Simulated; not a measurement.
# Cd2Cu2F8, PBE: a self-consistent calculation at fixed positions

Program: an electronic-structure code (development build), plane waves with its own PAW datasets. The cell matches entry 4030528 of the Crystallography Open Database, at 0.980 times its volume per atom.

## Input

Lengths are in Å, energies in eV and positions fractional. Keys for the starting density, mixing and convergence are left out.

```yaml
crystal:
  lattice:
    - [0.0, 5.292078, 0.0]
    - [5.292078, 0.0, 0.0]
    - [2.646039, 2.646039, -5.125211]
  atoms:
    - { symbol: Cd, position: [0.25, 0.25, 0.5] }
    - { symbol: Cd, position: [0.75, 0.75, 0.5] }
    - { symbol: Cu, position: [0.5, 0.0, 0.0] }
    - { symbol: Cu, position: [0.0, 0.5, 0.0] }
    - { symbol: F, position: [0.8101, 0.3101, 0.746] }
    - { symbol: F, position: [0.3101, 0.4439, 0.746] }
    - { symbol: F, position: [0.4439, 0.9439, 0.746] }
    - { symbol: F, position: [0.9439, 0.8101, 0.746] }
    - { symbol: F, position: [0.6899, 0.5561, 0.254] }
    - { symbol: F, position: [0.1899, 0.6899, 0.254] }
    - { symbol: F, position: [0.0561, 0.1899, 0.254] }
    - { symbol: F, position: [0.5561, 0.0561, 0.254] }
kpoints:
  mp_grid: { grid: [4, 4, 4], shift: [0.0, 0.0, 0.0] }
magnetization:
  spin_polarized: false
scf:
  occupations: { method: fermi_dirac }
  lower_state_search: "off"
hamiltonian:
  pseudopotentials: { kind: paw }
  xc: pbe
basis:
  ecutwfc: 420
```

## Result

- Free energy: -36225.4172 eV per cell, -3018.7848 eV per atom (its zero depends on the PAW datasets)
- Energy extrapolated to zero smearing: -36225.2938 eV per cell
- Valence electrons: 134
- k-points at the start of the run: 13
- Spin: not polarised

Electrons near each atom are the smooth valence density's integral over a sphere (radii in Å: Cd 1.40, Cu 1.40, F 0.96). The spheres may overlap, only waves up to 11 Å⁻¹ are summed, and the values aren't ionic charges.

| Atom | Electrons |
|---|---|
| Cd 1 | 18.63 |
| Cd 2 | 18.63 |
| Cu 3 | 19.09 |
| Cu 4 | 19.09 |
| F 5 | 6.71 |
| F 6 | 6.71 |
| F 7 | 6.71 |
| F 8 | 6.71 |
| F 9 | 6.71 |
| F 10 | 6.71 |
| F 11 | 6.71 |
| F 12 | 6.71 |

Long-wave Fourier components of the smooth valence density, as its integral over the cell times exp(-iG·r), in electrons:

| h k l | d, Å | Re | Im |
|---|---|---|---|
| 0 0 1 | 5.125 | -1.43 | 0.00 |
| 1 1 1 | 3.742 | -9.03 | 0.00 |
| 1 -1 0 | 3.742 | -9.03 | 0.00 |
| 1 1 0 | 3.022 | -55.8 | 0.00 |
| 1 1 2 | 3.022 | -55.8 | 0.00 |
| 1 -1 1 | 3.022 | -55.8 | 0.00 |
| 1 -1 -1 | 3.022 | -55.8 | 0.00 |
| 0 2 1 | 2.646 | 24.6 | 0.00 |
| 2 0 1 | 2.646 | 24.6 | 0.00 |
| 0 0 2 | 2.563 | 11.1 | 0.00 |
| 0 2 0 | 2.351 | 3.69 | 0.00 |
| 2 0 0 | 2.351 | 3.69 | 0.00 |
| 0 2 2 | 2.351 | 3.69 | 0.00 |
| 2 0 2 | 2.351 | 3.69 | 0.00 |

This state isn't known to be the ground state.
